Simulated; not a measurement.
# AuB, PBEsol: a self-consistent calculation at fixed positions

Program: an electronic-structure code (development build), plane waves with its own PAW datasets. The cell is a known structure type with other elements put in, at an estimated volume, with no exact symmetry. It was generated, and needn't be a real material.

## Input

Lengths are in Å, energies in eV and positions fractional. Keys for the starting density, mixing and convergence are left out.

```yaml
crystal:
  lattice:
    - [2.88480212, -0.00171131, -0.00150707]
    - [-0.00171131, 2.88570834, 2.578e-05]
    - [-0.00150707, 2.578e-05, 2.88835066]
  atoms:
    - { symbol: Au, position: [0.033104, 0.025797, 0.025547] }
    - { symbol: B, position: [0.489488, 0.468083, 0.454505] }
kpoints:
  mp_grid: { grid: [6, 6, 6], shift: [0.5, 0.0, 0.0] }
magnetization:
  spin_polarized: false
scf:
  occupations: { method: fermi_dirac, width: 0.0164 }
  lower_state_search: "off"
hamiltonian:
  pseudopotentials: { kind: paw }
  xc: pbesol
basis:
  ecutwfc: 420
```

## Result

- Free energy: -13157.2446 eV per cell, -6578.6223 eV per atom (its zero depends on the PAW datasets)
- Energy extrapolated to zero smearing: -13157.2442 eV per cell
- Valence electrons: 22
- k-points at the start of the run: 108
- Spin: not polarised

Electrons near each atom are the smooth valence density's integral over a sphere (radii in Å: Au 1.40, B 1.15). The spheres may overlap, only waves up to 11 Å⁻¹ are summed, and the values aren't ionic charges.

| Atom | Electrons |
|---|---|
| Au 1 | 18.09 |
| B 2 | 2.55 |

Long-wave Fourier components of the smooth valence density, as its integral over the cell times exp(-iG·r), in electrons:

| h k l | d, Å | Re | Im |
|---|---|---|---|
| 0 0 1 | 2.888 | 9.96 | -2.16 |
| 0 1 0 | 2.886 | 9.93 | -2.07 |
| 1 0 0 | 2.885 | 9.81 | -2.41 |
| 1 0 -1 | 2.042 | 7.68 | -0.43 |
| 0 1 1 | 2.042 | 7.25 | -2.14 |
| 0 1 -1 | 2.041 | 7.69 | -0.05 |
| 1 -1 0 | 2.041 | 7.68 | -0.39 |
| 1 0 1 | 2.040 | 7.15 | -2.50 |
| 1 1 0 | 2.039 | 7.16 | -2.54 |
| 1 -1 -1 | 1.668 | 4.77 | 0.61 |
| 1 -1 1 | 1.667 | 4.67 | -1.02 |
| 1 1 -1 | 1.666 | 4.66 | -1.02 |
| 1 1 1 | 1.665 | 4.14 | -2.52 |
| 0 0 2 | 1.444 | 3.20 | -1.05 |

This state isn't known to be the ground state.
